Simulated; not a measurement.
# MgPbF6Cd, revPBE: a self-consistent calculation at fixed positions

Program: an electronic-structure code (development build), plane waves with its own PAW datasets. The cell is a crystal's, with a point defect. It was generated, and needn't be a real material.

## Input

Lengths are in Å, energies in eV and positions fractional. Keys for the starting density, mixing and convergence are left out.

```yaml
crystal:
  lattice:
    - [2.734737, 4.743533, -0.006214]
    - [-2.738897, 4.745935, -0.004843]
    - [-2.738726, 1.577117, 4.836809]
  atoms:
    - { symbol: Mg, position: [0.00454, 0.001525, 0.998574] }
    - { symbol: Pb, position: [0.498292, 0.013259, 0.495058] }
    - { symbol: F, position: [0.226927, 0.846527, 0.772038] }
    - { symbol: F, position: [0.886563, 0.505556, 0.753397] }
    - { symbol: F, position: [0.622636, 0.147868, 0.751133] }
    - { symbol: F, position: [0.769476, 0.147056, 0.217266] }
    - { symbol: F, position: [0.057353, 0.562519, 0.214054] }
    - { symbol: F, position: [0.379693, 0.88055, 0.232865] }
    - { symbol: Cd, position: [0.329421, 0.390345, 0.904661] }
kpoints:
  mp_grid: { grid: [4, 5, 4], shift: [0.5, 0.5, 0.0] }
magnetization:
  spin_polarized: false
scf:
  occupations: { method: fermi_dirac }
  lower_state_search: "off"
hamiltonian:
  pseudopotentials: { kind: paw }
  xc: revpbe
basis:
  ecutwfc: 420
```

## Result

- Free energy: -26966.9390 eV per cell, -2996.3266 eV per atom (its zero depends on the PAW datasets)
- Energy extrapolated to zero smearing: -26966.9390 eV per cell
- Valence electrons: 86
- k-points at the start of the run: 40
- Spin: not polarised

Electrons near each atom are the smooth valence density's integral over a sphere (radii in Å: Mg 1.40, Pb 1.40, F 0.96, Cd 1.40). The spheres may overlap, only waves up to 11 Å⁻¹ are summed, and the values aren't ionic charges.

| Atom | Electrons |
|---|---|
| Mg 1 | 9.70 |
| Pb 2 | 12.12 |
| F 3 | 6.79 |
| F 4 | 6.76 |
| F 5 | 6.80 |
| F 6 | 6.75 |
| F 7 | 6.73 |
| F 8 | 6.74 |
| Cd 9 | 18.92 |

Long-wave Fourier components of the smooth valence density, as its integral over the cell times exp(-iG·r), in electrons:

| h k l | d, Å | Re | Im |
|---|---|---|---|
| 0 0 1 | 4.838 | 16.2 | 9.17 |
| 1 1 0 | 4.513 | -3.09 | 17.1 |
| 0 1 1 | 4.508 | -4.77 | -16.0 |
| 1 0 0 | 4.503 | -6.46 | -12.6 |
| 0 1 0 | 3.972 | 8.69 | -8.78 |
| 1 0 -1 | 3.971 | 7.14 | -7.16 |
| 1 1 1 | 3.967 | 8.37 | 11.9 |
| 1 1 -1 | 2.885 | 18.6 | 10.5 |
| 0 1 2 | 2.881 | 13.9 | -13.5 |
| 1 0 1 | 2.879 | 14.2 | -13.9 |
| 1 2 1 | 2.740 | 9.90 | -0.59 |
| 2 1 0 | 2.738 | 11.3 | -4.51 |
| 1 -1 -1 | 2.737 | 11.5 | -3.48 |
| 1 0 -2 | 2.477 | -14.8 | 1.11 |

This state isn't known to be the ground state.
